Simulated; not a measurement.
# AsNH, a composed functional: a self-consistent calculation at fixed positions

Program: an electronic-structure code (development build), plane waves with its own PAW datasets. The system is an isolated atom, molecule or cluster in a periodic box.

## Input

Lengths are in Å, energies in eV and positions fractional. Keys for the starting density, mixing and convergence are left out.

```yaml
crystal:
  lattice:
    - [13.646934, 0.0, 0.0]
    - [0.0, 13.646934, 0.0]
    - [0.0, 0.0, 13.646934]
  atoms:
    - { symbol: As, position: [0.5, 0.5, 0.5] }
    - { symbol: "N", position: [0.5, 0.5, 0.62619123] }
    - { symbol: H, position: [0.5, 0.5, 0.396009122] }
kpoints:
  mp_grid: { grid: [1, 1, 1], shift: [0, 0, 0] }
magnetization:
  spin_polarized: false
scf:
  occupations: { method: fermi_dirac }
hamiltonian:
  pseudopotentials: { kind: paw }
  xc:
    exchange: pbe
    correlation: pbe
    exx: { coeff: 0.268, omega: 0.278 }
basis:
  ecutwfc: 420
```

## Result

- Free energy: -5249.9677 eV per cell, -1749.9892 eV per atom (its zero depends on the PAW datasets)
- Valence electrons: 21
- Spin: not polarised

Electrons near each atom are the smooth valence density's integral over a sphere (radii in Å: As 1.40, N 1.02, H 0.66). The spheres may overlap, only waves up to 11 Å⁻¹ are summed, and the values aren't ionic charges.

| Atom | Electrons |
|---|---|
| As 1 | 14.54 |
| N 2 | 4.54 |
| H 3 | 0.69 |

Long-wave Fourier components of the smooth valence density, as its integral over the cell times exp(-iG·r), in electrons:

| h k l | d, Å | Re | Im |
|---|---|---|---|
| 0 0 1 | 13.647 | -18.8 | 3.18 |
| 0 1 0 | 13.647 | -20.5 | 0.00 |
| 1 0 0 | 13.647 | -20.5 | 0.00 |
| 0 1 1 | 9.650 | 18.4 | -3.09 |
| 0 1 -1 | 9.650 | 18.4 | 3.09 |
| 1 0 1 | 9.650 | 18.4 | -3.09 |
| 1 0 -1 | 9.650 | 18.4 | 3.09 |
| 1 1 0 | 9.650 | 20.0 | 0.00 |
| 1 -1 0 | 9.650 | 20.0 | 0.00 |
| 1 1 1 | 7.879 | -17.9 | 3.01 |
| 1 1 -1 | 7.879 | -17.9 | -3.01 |
| 1 -1 1 | 7.879 | -17.9 | 3.01 |
| 1 -1 -1 | 7.879 | -17.9 | -3.01 |
| 0 0 2 | 6.824 | 13.7 | -4.04 |

This state isn't known to be the ground state.
